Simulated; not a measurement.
# Si2SmAg2, PBE: a self-consistent calculation at fixed positions

Program: an electronic-structure code (development build), plane waves with its own PAW datasets. The cell matches entry 1509716 of the Crystallography Open Database, at 0.995 times its volume per atom.

## Input

Lengths are in Å, energies in eV and positions fractional. Keys for the starting density, mixing and convergence are left out.

```yaml
crystal:
  lattice:
    - [0.0, 4.162543, 0.0]
    - [4.162543, 0.0, 0.0]
    - [2.081272, 2.081272, -5.336722]
  atoms:
    - { symbol: Si, position: [0.378, 0.378, 0.244] }
    - { symbol: Si, position: [0.622, 0.622, 0.756] }
    - { symbol: Sm, position: [0.0, 0.0, 0.0] }
    - { symbol: Ag, position: [0.75, 0.25, 0.5] }
    - { symbol: Ag, position: [0.25, 0.75, 0.5] }
kpoints:
  mp_grid: { grid: [5, 5, 4], shift: [0.0, 0.0, 0.5] }
magnetization:
  spin_polarized: false
scf:
  occupations: { method: fermi_dirac }
  lower_state_search: "off"
hamiltonian:
  pseudopotentials: { kind: paw }
  xc: pbe
basis:
  ecutwfc: 420
```

## Result

- Free energy: -24694.4076 eV per cell, -4938.8815 eV per atom (its zero depends on the PAW datasets)
- Energy extrapolated to zero smearing: -24694.0015 eV per cell
- Valence electrons: 62
- k-points at the start of the run: 30
- Spin: not polarised

Electrons near each atom are the smooth valence density's integral over a sphere (radii in Å: Si 1.40, Sm 1.40, Ag 1.40). The spheres may overlap, only waves up to 11 Å⁻¹ are summed, and the values aren't ionic charges.

| Atom | Electrons |
|---|---|
| Si 1 | 3.51 |
| Si 2 | 3.51 |
| Sm 3 | 13.67 |
| Ag 4 | 18.40 |
| Ag 5 | 18.40 |

Long-wave Fourier components of the smooth valence density, as its integral over the cell times exp(-iG·r), in electrons:

| h k l | d, Å | Re | Im |
|---|---|---|---|
| 0 0 1 | 5.337 | -20.0 | 0.00 |
| 0 1 0 | 3.878 | 7.96 | 0.00 |
| 1 0 0 | 3.878 | 7.96 | 0.00 |
| 0 1 1 | 3.878 | 7.96 | 0.00 |
| 1 0 1 | 3.878 | 7.96 | 0.00 |
| 1 -1 0 | 2.943 | -14.4 | 0.00 |
| 1 1 1 | 2.943 | -14.4 | 0.00 |
| 1 0 -1 | 2.704 | 8.76 | 0.00 |
| 0 1 2 | 2.704 | 8.76 | 0.00 |
| 0 1 -1 | 2.704 | 8.76 | 0.00 |
| 1 0 2 | 2.704 | 8.76 | 0.00 |
| 0 0 2 | 2.668 | 29.0 | 0.00 |
| 1 1 2 | 2.577 | 29.6 | 0.00 |
| 1 -1 -1 | 2.577 | 29.6 | 0.00 |

This state isn't known to be the ground state.
